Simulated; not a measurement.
# Sc5CuPd3Si6, PBE: a self-consistent calculation at fixed positions

Program: an electronic-structure code (development build), plane waves with its own PAW datasets. The cell is a crystal's, with a point defect. It was generated, and needn't be a real material.

## Input

Lengths are in Å, energies in eV and positions fractional. Keys for the starting density, mixing and convergence are left out.

```yaml
crystal:
  lattice:
    - [-1.99992, 5.098583, 6.65222]
    - [3.907221, 0.026441, -0.046998]
    - [2.062819, 4.71193, -6.355253]
  atoms:
    - { symbol: Sc, position: [0.994757, 0.024988, 0.015258] }
    - { symbol: Sc, position: [0.282777, 0.327554, 0.725533] }
    - { symbol: Sc, position: [0.730436, 0.760301, 0.288915] }
    - { symbol: Sc, position: [0.649033, 0.533323, 0.680491] }
    - { symbol: Sc, position: [0.313954, 0.483388, 0.343502] }
    - { symbol: Cu, position: [0.427097, 0.145441, 0.096954] }
    - { symbol: Pd, position: [0.902795, 0.158295, 0.580447] }
    - { symbol: Pd, position: [0.578, 0.850462, 0.911414] }
    - { symbol: Pd, position: [0.087727, 0.831892, 0.421192] }
    - { symbol: Si, position: [0.733942, 0.301608, 0.031345] }
    - { symbol: Si, position: [0.978339, 0.356261, 0.276612] }
    - { symbol: Si, position: [0.261357, 0.615961, 0.972426] }
    - { symbol: Si, position: [0.028593, 0.609861, 0.752338] }
    - { symbol: Si, position: [0.411712, 0.929808, 0.565015] }
    - { symbol: Si, position: [0.580851, 0.093601, 0.4308] }
kpoints:
  mp_grid: { grid: [3, 5, 3], shift: [0.0, 0.0, 0.5] }
magnetization:
  spin_polarized: false
scf:
  occupations: { method: fermi_dirac }
  lower_state_search: "off"
hamiltonian:
  pseudopotentials: { kind: paw }
  xc: pbe
basis:
  ecutwfc: 420
```

## Result

- Free energy: -42047.6181 eV per cell, -2803.1745 eV per atom (its zero depends on the PAW datasets)
- Energy extrapolated to zero smearing: -42047.5216 eV per cell
- Valence electrons: 152
- k-points at the start of the run: 23
- Spin: not polarised

Electrons near each atom are the smooth valence density's integral over a sphere (radii in Å: Sc 1.40, Cu 1.40, Pd 1.40, Si 1.40). The spheres may overlap, only waves up to 11 Å⁻¹ are summed, and the values aren't ionic charges.

| Atom | Electrons |
|---|---|
| Sc 1 | 9.49 |
| Sc 2 | 9.68 |
| Sc 3 | 9.69 |
| Sc 4 | 9.71 |
| Sc 5 | 9.72 |
| Cu 6 | 18.59 |
| Pd 7 | 17.45 |
| Pd 8 | 17.52 |
| Pd 9 | 17.60 |
| Si 10 | 3.80 |
| Si 11 | 3.83 |
| Si 12 | 3.60 |
| Si 13 | 3.64 |
| Si 14 | 4.06 |
| Si 15 | 3.93 |

Long-wave Fourier components of the smooth valence density, as its integral over the cell times exp(-iG·r), in electrons:

| h k l | d, Å | Re | Im |
|---|---|---|---|
| 1 0 0 | 8.055 | -5.93 | -0.26 |
| 0 0 1 | 7.586 | -4.09 | -1.53 |
| 1 0 -1 | 6.470 | -21.1 | 2.65 |
| 1 0 1 | 4.898 | -39.1 | -1.46 |
| 2 0 -1 | 4.041 | 6.17 | 0.69 |
| 2 0 0 | 4.028 | 15.9 | 1.64 |
| 1 0 -2 | 3.860 | 4.20 | -2.76 |
| 0 0 2 | 3.793 | 14.3 | -1.26 |
| 1 -1 -1 | 3.765 | 15.3 | -3.34 |
| 0 1 0 | 3.714 | 19.9 | -1.84 |
| 0 1 1 | 3.646 | 18.6 | -10.1 |
| 1 -1 0 | 3.611 | 15.7 | 4.84 |
| 2 0 -2 | 3.235 | -4.45 | 7.56 |
| 2 -1 -1 | 3.216 | 2.31 | 4.37 |

This state isn't known to be the ground state.
